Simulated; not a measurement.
# Sm2Se6Yb2, PBE: a self-consistent calculation at fixed positions

Program: an electronic-structure code (development build), plane waves with its own PAW datasets. The cell is a slab in vacuum. It was generated, and needn't be a real material.

## Input

Lengths are in Å, energies in eV and positions fractional. Keys for the starting density, mixing and convergence are left out.

```yaml
crystal:
  lattice:
    - [6.797839, 0.0, 0.0]
    - [0.053898, 9.860926, 0.0]
    - [0.0, 0.0, 20.33070702]
  atoms:
    - { symbol: Sm, position: [0.661608, 0.742801, 0.58191321] }
    - { symbol: Sm, position: [0.546597, 0.270091, 0.50553409] }
    - { symbol: Se, position: [0.443058, 0.938177, 0.50789528] }
    - { symbol: Se, position: [0.830556, 0.456956, 0.55298121] }
    - { symbol: Se, position: [0.87718, 0.054104, 0.57399962] }
    - { symbol: Se, position: [0.398441, 0.54791, 0.51707701] }
    - { symbol: Se, position: [0.838272, 0.732045, 0.46349506] }
    - { symbol: Se, position: [0.168599, 0.255461, 0.41808679] }
    - { symbol: Yb, position: [0.049131, 0.003954, 0.44076968] }
    - { symbol: Yb, position: [0.026576, 0.495152, 0.44476604] }
kpoints:
  mp_grid: { grid: [3, 2, 1], shift: [0.5, 0.0, 0.0] }
magnetization:
  spin_polarized: false
scf:
  occupations: { method: fermi_dirac }
  lower_state_search: "off"
hamiltonian:
  pseudopotentials: { kind: paw }
  xc: pbe
efield:
  axis: 3
  dipole_correction: true
  amplitude: -0.121
basis:
  ecutwfc: 420
```

## Result

- Free energy: -76894.0850 eV per cell, -7689.4085 eV per atom (its zero depends on the PAW datasets)
- Energy extrapolated to zero smearing: -76893.1101 eV per cell
- Valence electrons: 176
- k-points at the start of the run: 4
- Spin: not polarised

Electrons near each atom are the smooth valence density's integral over a sphere (radii in Å: Sm 1.40, Se 1.40, Yb 1.40). The spheres may overlap, only waves up to 11 Å⁻¹ are summed, and the values aren't ionic charges.

| Atom | Electrons |
|---|---|
| Sm 1 | 13.67 |
| Sm 2 | 13.57 |
| Se 3 | 14.87 |
| Se 4 | 15.04 |
| Se 5 | 14.79 |
| Se 6 | 14.96 |
| Se 7 | 15.06 |
| Se 8 | 15.13 |
| Yb 9 | 21.95 |
| Yb 10 | 22.14 |

Long-wave Fourier components of the smooth valence density, as its integral over the cell times exp(-iG·r), in electrons:

| h k l | d, Å | Re | Im |
|---|---|---|---|
| 0 0 1 | 20.331 | -164 | -4.95 |
| 0 0 2 | 10.165 | 131 | 9.54 |
| 0 1 0 | 9.861 | -5.53 | -0.27 |
| 0 1 1 | 8.872 | -1.99 | 0.17 |
| 0 1 -1 | 8.872 | 14.3 | -1.04 |
| 0 1 2 | 7.078 | 5.13 | 1.76 |
| 0 1 -2 | 7.078 | -20.4 | 2.79 |
| 1 0 0 | 6.798 | 29.0 | 14.0 |
| 0 0 3 | 6.777 | -86.0 | -13.3 |
| 1 0 1 | 6.447 | -45.0 | -31.2 |
| 1 0 -1 | 6.447 | -4.17 | 5.86 |
| 1 0 2 | 5.651 | 47.1 | 42.6 |
| 1 0 -2 | 5.651 | -22.7 | -24.8 |
| 1 1 0 | 5.611 | -19.4 | -13.0 |

This state isn't known to be the ground state.
